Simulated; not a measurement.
# Si2, PBE: a self-consistent calculation at fixed positions

Program: an electronic-structure code (development build), plane waves with its own PAW datasets. The cell is a crystal's, with a point defect. It was generated, and needn't be a real material.

## Input

Lengths are in Å, energies in eV and positions fractional. Keys for the starting density, mixing and convergence are left out.

```yaml
crystal:
  lattice:
    - [1.86282, 3.288913, -0.037623]
    - [-1.876756, 3.296959, -0.042928]
    - [0.005609, -0.049175, 3.882737]
  atoms:
    - { symbol: Si, position: [0.31316, 0.349681, 0.533247] }
    - { symbol: Si, position: [0.671571, 0.662064, 0.503036] }
kpoints:
  mp_grid: { grid: [6, 6, 5], shift: [0.5, 0.0, 0.5] }
magnetization:
  spin_polarized: false
scf:
  occupations: { method: fermi_dirac, width: 0.029 }
  lower_state_search: "off"
hamiltonian:
  pseudopotentials: { kind: paw }
  xc: pbe
basis:
  ecutwfc: 420
```

## Result

- Free energy: -1270.0604 eV per cell, -635.0302 eV per atom (its zero depends on the PAW datasets)
- Energy extrapolated to zero smearing: -1270.0591 eV per cell
- Valence electrons: 8
- k-points at the start of the run: 90
- Spin: not polarised

Electrons near each atom are the smooth valence density's integral over a sphere (radii in Å: Si 1.40). The spheres may overlap, only waves up to 11 Å⁻¹ are summed, and the values aren't ionic charges.

| Atom | Electrons |
|---|---|
| Si 1 | 3.70 |
| Si 2 | 3.70 |

Long-wave Fourier components of the smooth valence density, as its integral over the cell times exp(-iG·r), in electrons:

| h k l | d, Å | Re | Im |
|---|---|---|---|
| 0 0 1 | 3.882 | -3.63 | 0.42 |
| 1 1 0 | 3.292 | -1.44 | -0.02 |
| 0 1 0 | 3.258 | -1.51 | 0.06 |
| 1 0 0 | 3.246 | -1.11 | -0.05 |
| 1 1 -1 | 2.542 | 0.75 | 0.09 |
| 0 1 -1 | 2.514 | 0.61 | 0.05 |
| 1 0 -1 | 2.502 | 0.44 | 0.07 |
| 1 1 1 | 2.481 | 0.54 | -0.06 |
| 1 0 1 | 2.478 | 0.58 | -0.04 |
| 0 1 1 | 2.477 | 0.71 | -0.11 |
| 0 0 2 | 1.941 | 0.29 | -0.07 |
| 1 2 0 | 1.896 | -0.22 | 0.01 |
| 2 1 0 | 1.889 | -0.31 | -0.02 |
| 1 -1 0 | 1.870 | -0.31 | -0.03 |

This state isn't known to be the ground state.
